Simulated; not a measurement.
# IAs4O6K, a composed functional: a self-consistent calculation at fixed positions

Program: an electronic-structure code (development build), plane waves with its own PAW datasets. The cell is disordered. It was generated, and needn't be a real material.

## Input

Lengths are in Å, energies in eV and positions fractional. Keys for the starting density, mixing and convergence are left out.

```yaml
crystal:
  lattice:
    - [6.09532, 0.45583, -0.05828]
    - [-1.027017, 6.057631, -0.747469]
    - [0.057471, -0.080716, 6.645243]
  atoms:
    - { symbol: I, position: [0.948869, 0.746126, 0.776051] }
    - { symbol: As, position: [0.421146, 0.032518, 0.85343] }
    - { symbol: As, position: [0.408998, 0.591516, 0.339678] }
    - { symbol: As, position: [0.849117, 0.280516, 0.912605] }
    - { symbol: As, position: [0.155319, 0.905141, 0.187879] }
    - { symbol: O, position: [0.296712, 0.362876, 0.597664] }
    - { symbol: O, position: [0.634055, 0.597566, 0.032015] }
    - { symbol: O, position: [0.087082, 0.106185, 0.645494] }
    - { symbol: O, position: [0.333786, 0.631783, 0.882768] }
    - { symbol: O, position: [0.596735, 0.482713, 0.722737] }
    - { symbol: O, position: [0.242327, 0.354089, 0.031891] }
    - { symbol: K, position: [0.675542, 0.117612, 0.374427] }
kpoints:
  mp_grid: { grid: [3, 3, 3], shift: [0.5, 0.0, 0.0] }
magnetization:
  spin_polarized: false
scf:
  occupations: { method: gaussian, width: 0.0213 }
  lower_state_search: "off"
hamiltonian:
  pseudopotentials: { kind: paw }
  xc: { exchange: { rpbe: 0.21, b88: 0.79 }, correlation: pbe }
basis:
  ecutwfc: 420
```

## Result

- Free energy: -31926.4959 eV per cell, -2660.5413 eV per atom (its zero depends on the PAW datasets)
- Energy extrapolated to zero smearing: -31926.4943 eV per cell
- Valence electrons: 122
- k-points at the start of the run: 14
- Spin: not polarised

Electrons near each atom are the smooth valence density's integral over a sphere (radii in Å: I 1.40, As 1.40, O 0.95, K 1.40). The spheres may overlap, only waves up to 11 Å⁻¹ are summed, and the values aren't ionic charges.

| Atom | Electrons |
|---|---|
| I 1 | 14.85 |
| As 2 | 13.43 |
| As 3 | 13.42 |
| As 4 | 13.43 |
| As 5 | 13.54 |
| O 6 | 5.24 |
| O 7 | 5.29 |
| O 8 | 5.31 |
| O 9 | 5.21 |
| O 10 | 5.27 |
| O 11 | 5.28 |
| K 12 | 7.81 |

Long-wave Fourier components of the smooth valence density, as the integral over the cell of the density times exp(-iG·r), in electrons:

| h k l | d, Å | Re | Im |
|---|---|---|---|
| 0 0 1 | 6.585 | 20.9 | 18.0 |
| 0 1 0 | 6.107 | -1.11 | 3.11 |
| 1 0 0 | 6.087 | -4.82 | -13.9 |
| 0 1 -1 | 4.813 | -4.43 | 0.81 |
| 1 -1 0 | 4.525 | 3.93 | -7.55 |
| 1 0 -1 | 4.502 | 16.2 | -7.46 |
| 1 0 1 | 4.438 | -4.65 | 10.9 |
| 0 1 1 | 4.204 | 8.85 | -1.11 |
| 1 1 0 | 4.125 | 21.7 | -2.44 |
| 1 -1 1 | 3.896 | 1.23 | -10.9 |
| 1 1 -1 | 3.666 | -1.77 | 6.54 |
| 1 -1 -1 | 3.583 | -24.2 | -7.76 |
| 1 1 1 | 3.347 | -4.52 | -32.7 |
| 0 0 2 | 3.293 | -15.1 | 20.8 |

This state isn't known to be the ground state.
